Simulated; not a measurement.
# TlTm2NiO5, a composed functional: a self-consistent calculation at fixed positions

Program: an electronic-structure code (development build), plane waves with its own PAW datasets. The cell is a known structure type with other elements put in, at an estimated volume. It was generated, and needn't be a real material.

## Input

Lengths are in Å, energies in eV and positions fractional. Keys for the starting density, mixing and convergence are left out.

```yaml
crystal:
  lattice:
    - [0.0, 5.69535049, 0.0]
    - [3.73416036, 0.0, 0.0]
    - [1.86708069, 2.84767524, -5.59719904]
  atoms:
    - { symbol: Tl, position: [0.5, 0.5, 0.0] }
    - { symbol: Tm, position: [0.2033, 0.7033, 0.5934] }
    - { symbol: Tm, position: [0.7967, 0.2967, 0.4066] }
    - { symbol: Ni, position: [0.0, 0.0, 0.0] }
    - { symbol: O, position: [0.3898, 0.1499, 0.7002] }
    - { symbol: O, position: [0.91, 0.1499, 0.7002] }
    - { symbol: O, position: [0.6102, 0.8501, 0.2998] }
    - { symbol: O, position: [0.09, 0.8501, 0.2998] }
    - { symbol: O, position: [0.0, 0.5, 0.0] }
kpoints:
  mp_grid: { grid: [4, 5, 3], shift: [0.0, 0.5, 0.5] }
magnetization:
  spin_polarized: false
scf:
  occupations: { method: fermi_dirac }
  lower_state_search: "off"
hamiltonian:
  pseudopotentials: { kind: paw }
  xc: { exchange: rpbe, correlation: pbe }
basis:
  ecutwfc: 420
```

## Result

- Free energy: -46000.2922 eV per cell, -5111.1436 eV per atom (its zero depends on the PAW datasets)
- Energy extrapolated to zero smearing: -45999.8393 eV per cell
- Valence electrons: 107
- k-points at the start of the run: 31
- Spin: not polarised

Electrons near each atom are the smooth valence density's integral over a sphere (radii in Å: Tl 1.40, Tm 1.40, Ni 1.38, O 0.95). The spheres may overlap, only waves up to 11 Å⁻¹ are summed, and the values aren't ionic charges.

| Atom | Electrons |
|---|---|
| Tl 1 | 11.16 |
| Tm 2 | 21.01 |
| Tm 3 | 21.01 |
| Ni 4 | 18.02 |
| O 5 | 5.62 |
| O 6 | 5.62 |
| O 7 | 5.62 |
| O 8 | 5.62 |
| O 9 | 5.76 |

Long-wave Fourier components of the smooth valence density, as its integral over the cell times exp(-iG·r), in electrons:

| h k l | d, Å | Re | Im |
|---|---|---|---|
| 0 0 1 | 5.597 | -7.84 | 0.00 |
| 1 0 0 | 5.076 | 23.4 | 0.00 |
| 1 0 1 | 5.076 | 23.4 | 0.00 |
| 0 1 0 | 3.542 | 3.15 | 0.00 |
| 0 1 1 | 3.542 | 3.15 | 0.00 |
| 1 -1 0 | 3.123 | -14.7 | 0.00 |
| 1 1 1 | 3.123 | -14.7 | 0.00 |
| 1 0 -1 | 3.121 | -14.9 | 0.00 |
| 1 0 2 | 3.121 | -14.9 | 0.00 |
| 2 0 1 | 2.848 | 37.1 | 0.00 |
| 0 0 2 | 2.799 | 21.4 | 0.00 |
| 1 -1 1 | 2.727 | 39.2 | 0.00 |
| 1 -1 -1 | 2.727 | 39.2 | 0.00 |
| 1 1 0 | 2.727 | 39.2 | 0.00 |

This state isn't known to be the ground state.
